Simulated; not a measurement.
# Pb2Bi2O4Cl2, PBE: a self-consistent calculation at fixed positions

Program: an electronic-structure code (development build), plane waves with its own PAW datasets. The cell is a crystal's, with a point defect. It was generated, and needn't be a real material.

## Input

Lengths are in Å, energies in eV and positions fractional. Keys for the starting density, mixing and convergence are left out.

```yaml
crystal:
  lattice:
    - [-5.533789, 0.043794, 0.117749]
    - [0.043389, -5.47856, 0.046169]
    - [2.636893, -0.073345, 6.283996]
  atoms:
    - { symbol: Pb, position: [0.38087, 0.720851, 0.769417] }
    - { symbol: Pb, position: [0.595909, 0.265398, 0.211346] }
    - { symbol: Bi, position: [0.0956, 0.754304, 0.192715] }
    - { symbol: Bi, position: [0.908242, 0.252899, 0.827644] }
    - { symbol: O, position: [0.751065, 0.743416, 0.504571] }
    - { symbol: Cl, position: [0.276894, 0.251208, 0.509943] }
    - { symbol: O, position: [0.761419, 0.005116, 0.002884] }
    - { symbol: O, position: [0.26474, 0.501495, 0.97978] }
    - { symbol: O, position: [0.259767, 0.009977, 0.01247] }
    - { symbol: Cl, position: [0.739321, 0.504939, 0.00511] }
kpoints:
  mp_grid: { grid: [4, 4, 3], shift: [0.5, 0.5, 0.5] }
magnetization:
  spin_polarized: false
scf:
  occupations: { method: gaussian, width: 0.0312 }
  lower_state_search: "off"
hamiltonian:
  pseudopotentials: { kind: paw }
  xc: pbe
basis:
  ecutwfc: 420
```

## Result

- Free energy: -53027.3195 eV per cell, -5302.7319 eV per atom (its zero depends on the PAW datasets)
- Energy extrapolated to zero smearing: -53027.3195 eV per cell
- Valence electrons: 96
- k-points at the start of the run: 24
- Spin: not polarised

Electrons near each atom are the smooth valence density's integral over a sphere (radii in Å: Pb 1.40, Bi 1.40, O 0.95, Cl 1.28). The spheres may overlap, only waves up to 11 Å⁻¹ are summed, and the values aren't ionic charges.

| Atom | Electrons |
|---|---|
| Pb 1 | 12.06 |
| Pb 2 | 12.13 |
| Bi 3 | 12.72 |
| Bi 4 | 12.88 |
| O 5 | 5.33 |
| Cl 6 | 6.18 |
| O 7 | 5.67 |
| O 8 | 5.70 |
| O 9 | 5.63 |
| Cl 10 | 6.88 |

Long-wave Fourier components of the smooth valence density, as the integral over the cell of the density times exp(-iG·r), in electrons:

| h k l | d, Å | Re | Im |
|---|---|---|---|
| 0 0 1 | 6.338 | 25.3 | 0.14 |
| 0 1 0 | 5.478 | -3.24 | -0.44 |
| 1 0 0 | 5.148 | 0.49 | -1.29 |
| 1 0 -1 | 4.992 | 2.36 | 0.50 |
| 0 1 1 | 4.180 | 0.21 | -5.34 |
| 0 1 -1 | 4.110 | 0.49 | -0.83 |
| 1 -1 0 | 3.767 | -9.20 | -0.74 |
| 1 1 0 | 3.736 | 14.6 | 2.36 |
| 1 -1 -1 | 3.730 | 16.2 | 1.46 |
| 1 1 -1 | 3.651 | -8.45 | -0.43 |
| 1 0 1 | 3.428 | 5.66 | -0.29 |
| 1 0 -2 | 3.291 | 4.11 | -0.52 |
| 0 0 2 | 3.169 | 0.53 | -1.08 |
| 1 1 1 | 2.910 | 33.7 | 0.87 |

This state isn't known to be the ground state.
